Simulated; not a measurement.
# Cl2F2Mn2, PBE0: a self-consistent calculation at fixed positions

Program: an electronic-structure code (development build), plane waves with its own PAW datasets. The cell is a known structure type with other elements put in, at an estimated volume. It was generated, and needn't be a real material.

## Input

Lengths are in Å, energies in eV and positions fractional. Keys for the starting density, mixing and convergence are left out.

```yaml
crystal:
  lattice:
    - [3.82353096, 0.0, 0.0]
    - [0.0, 3.82353096, 0.0]
    - [0.0, 0.0, 6.27586245]
  atoms:
    - { symbol: Cl, position: [0.25, 0.25, 0.6491] }
    - { symbol: Cl, position: [0.75, 0.75, 0.3509] }
    - { symbol: F, position: [0.75, 0.25, 0.0] }
    - { symbol: F, position: [0.25, 0.75, 0.0] }
    - { symbol: Mn, position: [0.25, 0.25, 0.20445], spin: 4.5 }
    - { symbol: Mn, position: [0.75, 0.75, 0.79555], spin: -4.5 }
kpoints:
  mp_grid: { grid: [3, 3, 2], shift: [0, 0, 0] }
magnetization:
  spin_polarized: true
scf:
  occupations: { method: fermi_dirac }
hamiltonian:
  pseudopotentials: { kind: paw }
  xc: pbe0
basis:
  ecutwfc: 420
```

## Result

The hybrid ran on the mesh above. Its free energy and density were then corrected to a 5×5×3 mesh, by adding the change that a PBE run showed between the two meshes.

- Free energy: -11580.1979 eV per cell, -1930.0330 eV per atom (its zero depends on the PAW datasets)
- Valence electrons: 58
- k-points at the start of the run: 6
- Spin: collinear
- Total spin moment of the cell: about 0.0 μB

Electrons near each atom are the smooth valence density's integral over a sphere (radii in Å: Cl 1.28, F 0.96, Mn 1.40). The spheres may overlap, only waves up to 11 Å⁻¹ are summed, and the values aren't ionic charges. The spin moments are the program's own, from other spheres that don't overlap.

| Atom | Electrons | Spin moment, μB |
|---|---|---|
| Cl 1 | 6.27 | -0.03 |
| Cl 2 | 6.27 | 0.03 |
| F 3 | 6.75 | 0.00 |
| F 4 | 6.75 | 0.00 |
| Mn 5 | 13.56 | 4.44 |
| Mn 6 | 13.56 | -4.44 |

Long-wave Fourier components of the smooth valence density, as its integral over the cell times exp(-iG·r), in electrons:

| h k l | d, Å | Re | Im |
|---|---|---|---|
| 0 0 1 | 6.276 | 13.7 | 0.00 |
| 0 1 1 | 3.265 | -14.2 | 0.00 |
| 0 1 -1 | 3.265 | 14.2 | 0.00 |
| 1 0 1 | 3.265 | -14.2 | 0.00 |
| 1 0 -1 | 3.265 | 14.2 | 0.00 |
| 0 0 2 | 3.138 | -8.61 | 0.00 |
| 1 1 0 | 2.704 | -14.9 | 0.00 |
| 1 -1 0 | 2.704 | 14.9 | 0.00 |
| 1 1 1 | 2.483 | 7.67 | 0.00 |
| 1 1 -1 | 2.483 | 7.67 | 0.00 |
| 1 -1 1 | 2.483 | -7.67 | 0.00 |
| 1 -1 -1 | 2.483 | -7.67 | 0.00 |
| 0 1 2 | 2.426 | -14.3 | 0.00 |
| 0 1 -2 | 2.426 | 14.3 | 0.00 |

This state isn't known to be the ground state.
